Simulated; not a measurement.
# TlSc3, PBE: a self-consistent calculation at fixed positions

Program: an electronic-structure code (development build), plane waves with its own PAW datasets. The cell is a crystal's, with a point defect. It was generated, and needn't be a real material.

## Input

Lengths are in Å, energies in eV and positions fractional. Keys for the starting density, mixing and convergence are left out.

```yaml
crystal:
  lattice:
    - [4.454955, 0.000819, 0.004254]
    - [0.000819, 4.499756, 0.173016]
    - [0.004254, 0.173016, 4.633673]
  atoms:
    - { symbol: Tl, position: [0.016395, 0.996798, 0.988292] }
    - { symbol: Sc, position: [0.000866, 0.493106, 0.507371] }
    - { symbol: Sc, position: [0.508322, 0.000107, 0.490766] }
    - { symbol: Sc, position: [0.520554, 0.512895, 0.979509] }
kpoints:
  mp_grid: { grid: [4, 4, 4], shift: [0.5, 0.5, 0.0] }
magnetization:
  spin_polarized: false
scf:
  occupations: { method: fermi_dirac }
  lower_state_search: "off"
hamiltonian:
  pseudopotentials: { kind: paw }
  xc: pbe
basis:
  ecutwfc: 420
```

## Result

- Free energy: -17852.3266 eV per cell, -4463.0817 eV per atom (its zero depends on the PAW datasets)
- Energy extrapolated to zero smearing: -17852.2142 eV per cell
- Valence electrons: 46
- k-points at the start of the run: 32
- Spin: not polarised

Electrons near each atom are the smooth valence density's integral over a sphere (radii in Å: Tl 1.40, Sc 1.40). The spheres may overlap, only waves up to 11 Å⁻¹ are summed, and the values aren't ionic charges.

| Atom | Electrons |
|---|---|
| Tl 1 | 11.47 |
| Sc 2 | 9.52 |
| Sc 3 | 9.51 |
| Sc 4 | 9.51 |

Long-wave Fourier components of the smooth valence density, as its integral over the cell times exp(-iG·r), in electrons:

| h k l | d, Å | Re | Im |
|---|---|---|---|
| 0 0 1 | 4.624 | 1.28 | 1.72 |
| 0 1 0 | 4.490 | 1.34 | 0.51 |
| 1 0 0 | 4.455 | 1.32 | 0.48 |
| 0 1 1 | 3.350 | 0.94 | -0.03 |
| 1 0 1 | 3.211 | 0.87 | 0.14 |
| 1 0 -1 | 3.205 | 0.94 | -0.62 |
| 1 1 0 | 3.163 | 0.66 | -1.89 |
| 1 -1 0 | 3.162 | 0.77 | -0.56 |
| 0 1 -1 | 3.106 | 0.92 | 1.91 |
| 1 1 1 | 2.680 | 23.0 | -0.54 |
| 1 -1 -1 | 2.676 | 22.8 | -2.81 |
| 1 -1 1 | 2.549 | 21.7 | -0.32 |
| 1 1 -1 | 2.546 | 21.3 | -2.80 |
| 0 0 2 | 2.312 | 19.3 | 2.05 |

This state isn't known to be the ground state.
